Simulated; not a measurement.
# Fe4C4O12, PBE +U: a self-consistent calculation at fixed positions

Program: an electronic-structure code (development build), plane waves with its own PAW datasets. The cell matches entry 5000036 of the Crystallography Open Database, at 1.037 times its volume per atom.

## Input

Lengths are in Å, energies in eV and positions fractional. Keys for the starting density, mixing and convergence are left out.

```yaml
crystal:
  lattice:
    - [2.37469969, 1.37103526, 5.18968761]
    - [-4.74939937, 2.74207053, 10.37937521]
    - [0.0, -2.74207053, 5.18968761]
  atoms:
    - { symbol: Fe, position: [0.0, 0.0, 0.0] }
    - { symbol: Fe, position: [0.0, 0.5, 0.0] }
    - { symbol: Fe, position: [0.5, 0.25, 0.5] }
    - { symbol: Fe, position: [0.5, 0.75, 0.5] }
    - { symbol: C, position: [0.25, 0.125, 0.25] }
    - { symbol: C, position: [0.25, 0.625, 0.25] }
    - { symbol: C, position: [0.75, 0.375, 0.75] }
    - { symbol: C, position: [0.75, 0.875, 0.75] }
    - { symbol: O, position: [0.52427, 0.487865, 0.25] }
    - { symbol: O, position: [0.52427, 0.987865, 0.25] }
    - { symbol: O, position: [0.25, 0.262135, 0.97573] }
    - { symbol: O, position: [0.25, 0.762135, 0.97573] }
    - { symbol: O, position: [0.97573, 0.125, 0.52427] }
    - { symbol: O, position: [0.97573, 0.625, 0.52427] }
    - { symbol: O, position: [0.47573, 0.012135, 0.75] }
    - { symbol: O, position: [0.47573, 0.512135, 0.75] }
    - { symbol: O, position: [0.75, 0.237865, 0.02427] }
    - { symbol: O, position: [0.75, 0.737865, 0.02427] }
    - { symbol: O, position: [0.02427, 0.375, 0.47573] }
    - { symbol: O, position: [0.02427, 0.875, 0.47573] }
kpoints:
  mp_grid: { grid: [5, 3, 5], shift: [0.5, 0.5, 0.5] }
magnetization:
  spin_polarized: true
scf:
  occupations: { method: fermi_dirac, width: 0.0818 }
hamiltonian:
  pseudopotentials: { kind: paw }
  xc: pbe
  hubbard:
    projectors: all-electron-ortho-atomic
    sites: [{ species: Fe, l: d, u_eff: 3.32 }]
basis:
  ecutwfc: 420
```

## Result

- Free energy: -25726.6352 eV per cell, -1286.3318 eV per atom (its zero depends on the PAW datasets)
- Energy extrapolated to zero smearing: -25726.6352 eV per cell
- Valence electrons: 152
- k-points at the start of the run: 38 (the crystal's symmetry wasn't imposed)
- Spin: collinear
- Total spin moment of the cell: about 0.0 μB

Electrons near each atom are the smooth valence density's integral over a sphere (radii in Å: Fe 1.40, C 1.06, O 0.95). The spheres may overlap, only waves up to 11 Å⁻¹ are summed, and the values aren't ionic charges. The spin moments are the program's own, from other spheres that don't overlap.

| Atom | Electrons | Spin moment, μB |
|---|---|---|
| Fe 1 | 15.15 | 3.48 |
| Fe 2 | 15.15 | 3.48 |
| Fe 3 | 15.15 | -3.48 |
| Fe 4 | 15.15 | -3.48 |
| C 5 | 5.76 | 0.00 |
| C 6 | 5.76 | 0.00 |
| C 7 | 5.76 | 0.00 |
| C 8 | 5.76 | 0.00 |
| O 9 | 5.95 | 0.00 |
| O 10 | 5.95 | 0.00 |
| O 11 | 5.95 | 0.00 |
| O 12 | 5.95 | 0.00 |
| O 13 | 5.95 | 0.00 |
| O 14 | 5.95 | 0.00 |
| O 15 | 5.95 | 0.00 |
| O 16 | 5.95 | 0.00 |
| O 17 | 5.95 | 0.00 |
| O 18 | 5.95 | 0.00 |
| O 19 | 5.95 | 0.00 |
| O 20 | 5.95 | 0.00 |

Long-wave Fourier components of the smooth valence density, as its integral over the cell times exp(-iG·r), in electrons:

| h k l | d, Å | Re | Im |
|---|---|---|---|
| 0 0 1 | 3.977 | 0.06 | 0.00 |
| 1 0 0 | 3.977 | -0.05 | 0.00 |
| 1 2 0 | 3.637 | 26.1 | 0.00 |
| 1 0 1 | 3.637 | 26.0 | 0.00 |
| 0 2 1 | 3.637 | 26.1 | 0.00 |
| 1 2 2 | 2.827 | 63.0 | 0.00 |
| 2 2 1 | 2.827 | 63.0 | 0.00 |
| 1 4 1 | 2.827 | 63.0 | 0.00 |
| 2 4 2 | 2.595 | -13.4 | 0.00 |
| 2 4 1 | 2.483 | -0.35 | 0.00 |
| 1 4 2 | 2.483 | 0.35 | 0.00 |
| 0 2 -1 | 2.375 | 25.9 | 0.00 |
| 1 0 -1 | 2.375 | 26.1 | 0.00 |
| 1 -2 0 | 2.375 | 25.9 | 0.00 |

This state isn't known to be the ground state.
